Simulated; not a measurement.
# Fe2In4S8, a composed functional: a self-consistent calculation at fixed positions

Program: an electronic-structure code (development build), plane waves with its own PAW datasets. The cell is a slab in vacuum. It was generated, and needn't be a real material.

## Input

Lengths are in Å, energies in eV and positions fractional. Keys for the starting density, mixing and convergence are left out.

```yaml
crystal:
  lattice:
    - [7.76046, 0.0, 0.0]
    - [4.247668, 6.643636, 0.0]
    - [0.0, 0.0, 18.938362]
  atoms:
    - { symbol: Fe, position: [0.124733, 0.192722, 0.152287] }
    - { symbol: Fe, position: [0.492438, 0.499145, 0.233487] }
    - { symbol: In, position: [0.687398, 0.633412, 0.030117] }
    - { symbol: In, position: [0.131477, 0.682494, 0.040293] }
    - { symbol: In, position: [0.856485, 0.845981, 0.198766] }
    - { symbol: In, position: [0.660407, 0.16664, 0.024371] }
    - { symbol: S, position: [0.710427, 0.652961, 0.275522] }
    - { symbol: S, position: [0.529965, 0.013875, 0.124624] }
    - { symbol: S, position: [0.531167, 0.474389, 0.102447] }
    - { symbol: S, position: [0.989781, 0.524602, 0.104539] }
    - { symbol: S, position: [0.179165, 0.641357, 0.282819] }
    - { symbol: S, position: [0.998017, 0.97226, 0.125818] }
    - { symbol: S, position: [0.669568, 0.12233, 0.280761] }
    - { symbol: S, position: [0.217724, 0.142015, 0.287992] }
kpoints:
  mp_grid: { grid: [3, 3, 1], shift: [0.0, 0.5, 0.0] }
magnetization:
  spin_polarized: false
scf:
  occupations: { method: gaussian, width: 0.0617 }
  lower_state_search: "off"
hamiltonian:
  pseudopotentials: { kind: paw }
  xc: { exchange: r2scan, correlation: pbesol }
basis:
  ecutwfc: 500
```

## Result

- Free energy: -38723.4795 eV per cell, -2765.9628 eV per atom (its zero depends on the PAW datasets)
- Energy extrapolated to zero smearing: -38723.4658 eV per cell
- Valence electrons: 132
- k-points at the start of the run: 5
- Spin: not polarised

Electrons near each atom are the smooth valence density's integral over a sphere (radii in Å: Fe 1.40, In 1.40, S 1.32). The spheres may overlap, only waves up to 11 Å⁻¹ are summed, and the values aren't ionic charges.

| Atom | Electrons |
|---|---|
| Fe 1 | 14.97 |
| Fe 2 | 15.06 |
| In 3 | 11.35 |
| In 4 | 11.39 |
| In 5 | 11.55 |
| In 6 | 11.30 |
| S 7 | 4.97 |
| S 8 | 5.22 |
| S 9 | 5.32 |
| S 10 | 5.48 |
| S 11 | 5.13 |
| S 12 | 5.49 |
| S 13 | 5.08 |
| S 14 | 4.80 |

Long-wave Fourier components of the smooth valence density, as its integral over the cell times exp(-iG·r), in electrons:

| h k l | d, Å | Re | Im |
|---|---|---|---|
| 0 0 1 | 18.938 | 65.1 | -86.9 |
| 0 0 2 | 9.469 | -13.9 | -51.8 |
| 1 1 0 | 6.861 | 7.13 | 12.9 |
| 0 1 0 | 6.644 | -8.77 | 5.45 |
| 1 0 0 | 6.538 | -0.48 | 11.6 |
| 1 1 1 | 6.450 | 8.07 | 2.73 |
| 1 1 -1 | 6.450 | -3.38 | 11.7 |
| 0 0 3 | 6.313 | 0.20 | -2.29 |
| 0 1 1 | 6.269 | -2.86 | 8.17 |
| 0 1 -1 | 6.269 | -4.92 | -0.32 |
| 1 0 1 | 6.180 | 5.57 | 10.2 |
| 1 0 -1 | 6.180 | 1.93 | 10.7 |
| 1 1 2 | 5.556 | -2.54 | 4.24 |
| 1 1 -2 | 5.556 | -2.56 | 1.16 |

This state isn't known to be the ground state.
